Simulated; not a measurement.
# Ni6MnO8, PBE: a self-consistent calculation at fixed positions

Program: an electronic-structure code (development build), plane waves with its own PAW datasets. The cell matches entry 9013975 of the Crystallography Open Database, at 1.014 times its volume per atom.

## Input

Lengths are in Å, energies in eV and positions fractional. Keys for the starting density, mixing and convergence are left out.

```yaml
crystal:
  lattice:
    - [0.0, 4.17981, 4.17981]
    - [4.17981, 0.0, 4.17981]
    - [4.17981, 4.17981, 0.0]
  atoms:
    - { symbol: Ni, position: [0.5, 0.0, 0.0] }
    - { symbol: Ni, position: [0.5, 0.0, 0.5] }
    - { symbol: Ni, position: [0.0, 0.5, 0.5] }
    - { symbol: Ni, position: [0.0, 0.5, 0.0] }
    - { symbol: Ni, position: [0.5, 0.5, 0.0] }
    - { symbol: Ni, position: [0.0, 0.0, 0.5] }
    - { symbol: Mn, position: [0.0, 0.0, 0.0] }
    - { symbol: O, position: [0.25, 0.25, 0.25] }
    - { symbol: O, position: [0.75, 0.75, 0.75] }
    - { symbol: O, position: [0.769, 0.231, 0.231] }
    - { symbol: O, position: [0.231, 0.769, 0.231] }
    - { symbol: O, position: [0.231, 0.769, 0.769] }
    - { symbol: O, position: [0.769, 0.231, 0.769] }
    - { symbol: O, position: [0.231, 0.231, 0.769] }
    - { symbol: O, position: [0.769, 0.769, 0.231] }
kpoints:
  mp_grid: { grid: [4, 4, 4], shift: [0.0, 0.0, 0.0] }
magnetization:
  spin_polarized: false
scf:
  occupations: { method: fermi_dirac, width: 0.0127 }
  lower_state_search: "off"
hamiltonian:
  pseudopotentials: { kind: paw }
  xc: pbe
basis:
  ecutwfc: 420
```

## Result

- Free energy: -43466.2747 eV per cell, -2897.7516 eV per atom (its zero depends on the PAW datasets)
- Energy extrapolated to zero smearing: -43466.2662 eV per cell
- Valence electrons: 171
- k-points at the start of the run: 8
- Spin: not polarised

Electrons near each atom are the smooth valence density's integral over a sphere (radii in Å: Ni 1.38, Mn 1.40, O 0.95). The spheres may overlap, only waves up to 11 Å⁻¹ are summed, and the values aren't ionic charges.

| Atom | Electrons |
|---|---|
| Ni 1 | 17.68 |
| Ni 2 | 17.68 |
| Ni 3 | 17.68 |
| Ni 4 | 17.68 |
| Ni 5 | 17.68 |
| Ni 6 | 17.68 |
| Mn 7 | 15.83 |
| O 8 | 5.64 |
| O 9 | 5.64 |
| O 10 | 5.63 |
| O 11 | 5.63 |
| O 12 | 5.63 |
| O 13 | 5.63 |
| O 14 | 5.63 |
| O 15 | 5.63 |

Long-wave Fourier components of the smooth valence density, as its integral over the cell times exp(-iG·r), in electrons:

| h k l | d, Å | Re | Im |
|---|---|---|---|
| 0 0 1 | 4.826 | 16.4 | 0.00 |
| 0 1 0 | 4.826 | 16.4 | 0.00 |
| 1 0 0 | 4.826 | 16.4 | 0.00 |
| 1 1 1 | 4.826 | 16.4 | 0.00 |
| 0 1 1 | 4.180 | -18.1 | 0.00 |
| 1 0 1 | 4.180 | -18.1 | 0.00 |
| 1 1 0 | 4.180 | -18.1 | 0.00 |
| 0 1 -1 | 2.956 | -16.1 | 0.00 |
| 1 0 -1 | 2.956 | -16.1 | 0.00 |
| 1 1 2 | 2.956 | -16.1 | 0.00 |
| 1 2 1 | 2.956 | -16.1 | 0.00 |
| 1 -1 0 | 2.956 | -16.1 | 0.00 |
| 2 1 1 | 2.956 | -16.1 | 0.00 |
| 0 1 2 | 2.521 | 8.30 | 0.00 |

This state isn't known to be the ground state.
